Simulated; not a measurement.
# Se4Ir2Tl2, r2SCAN: a self-consistent calculation at fixed positions

Program: an electronic-structure code (development build), plane waves with its own PAW datasets. The cell is a known structure type with other elements put in, at an estimated volume. It was generated, and needn't be a real material.

## Input

Lengths are in Å, energies in eV and positions fractional. Keys for the starting density, mixing and convergence are left out.

```yaml
crystal:
  lattice:
    - [-3.86762032, 3.86762032, 3.29181723]
    - [3.86762032, -3.86762032, 3.29181723]
    - [3.86762032, 3.86762032, -3.29181723]
  atoms:
    - { symbol: Se, position: [0.6731, 0.1731, 0.8462] }
    - { symbol: Se, position: [0.1731, 0.3269, 0.5] }
    - { symbol: Se, position: [0.3269, 0.8269, 0.1538] }
    - { symbol: Se, position: [0.8269, 0.6731, 0.5] }
    - { symbol: Ir, position: [0.25, 0.25, 0.0] }
    - { symbol: Ir, position: [0.75, 0.75, 0.0] }
    - { symbol: Tl, position: [0.75, 0.25, 0.5] }
    - { symbol: Tl, position: [0.25, 0.75, 0.5] }
kpoints:
  mp_grid: { grid: [4, 4, 4], shift: [0.5, 0.5, 0.5] }
magnetization:
  spin_polarized: false
scf:
  occupations: { method: fermi_dirac }
  lower_state_search: "off"
hamiltonian:
  pseudopotentials: { kind: paw }
  xc: r2scan
basis:
  ecutwfc: 500
```

## Result

- Free energy: -68717.5508 eV per cell, -8589.6938 eV per atom (its zero depends on the PAW datasets)
- Energy extrapolated to zero smearing: -68717.4015 eV per cell
- Valence electrons: 124
- k-points at the start of the run: 11
- Spin: not polarised

Electrons near each atom are the smooth valence density's integral over a sphere (radii in Å: Se 1.40, Ir 1.40, Tl 1.40). The spheres may overlap, only waves up to 11 Å⁻¹ are summed, and the values aren't ionic charges.

| Atom | Electrons |
|---|---|
| Se 1 | 15.00 |
| Se 2 | 15.00 |
| Se 3 | 15.00 |
| Se 4 | 15.00 |
| Ir 5 | 15.36 |
| Ir 6 | 15.36 |
| Tl 7 | 11.60 |
| Tl 8 | 11.60 |

Long-wave Fourier components of the smooth valence density, as its integral over the cell times exp(-iG·r), in electrons:

| h k l | d, Å | Re | Im |
|---|---|---|---|
| 0 0 1 | 5.470 | -4.26 | 0.00 |
| 1 -1 0 | 5.470 | -4.26 | 0.00 |
| 1 -1 1 | 3.868 | 13.2 | 0.00 |
| 1 -1 -1 | 3.868 | 13.2 | 0.00 |
| 1 1 -1 | 3.292 | 9.30 | 0.00 |
| 0 1 1 | 3.062 | 32.1 | 0.00 |
| 0 1 -2 | 3.062 | -32.1 | 0.00 |
| 1 0 1 | 3.062 | -32.1 | 0.00 |
| 1 0 -2 | 3.062 | 32.1 | 0.00 |
| 1 -2 0 | 3.062 | -32.1 | 0.00 |
| 1 -2 1 | 3.062 | 32.1 | 0.00 |
| 2 -1 0 | 3.062 | 32.1 | 0.00 |
| 2 -1 -1 | 3.062 | -32.1 | 0.00 |
| 0 2 -1 | 2.820 | -14.8 | 0.00 |

This state isn't known to be the ground state.
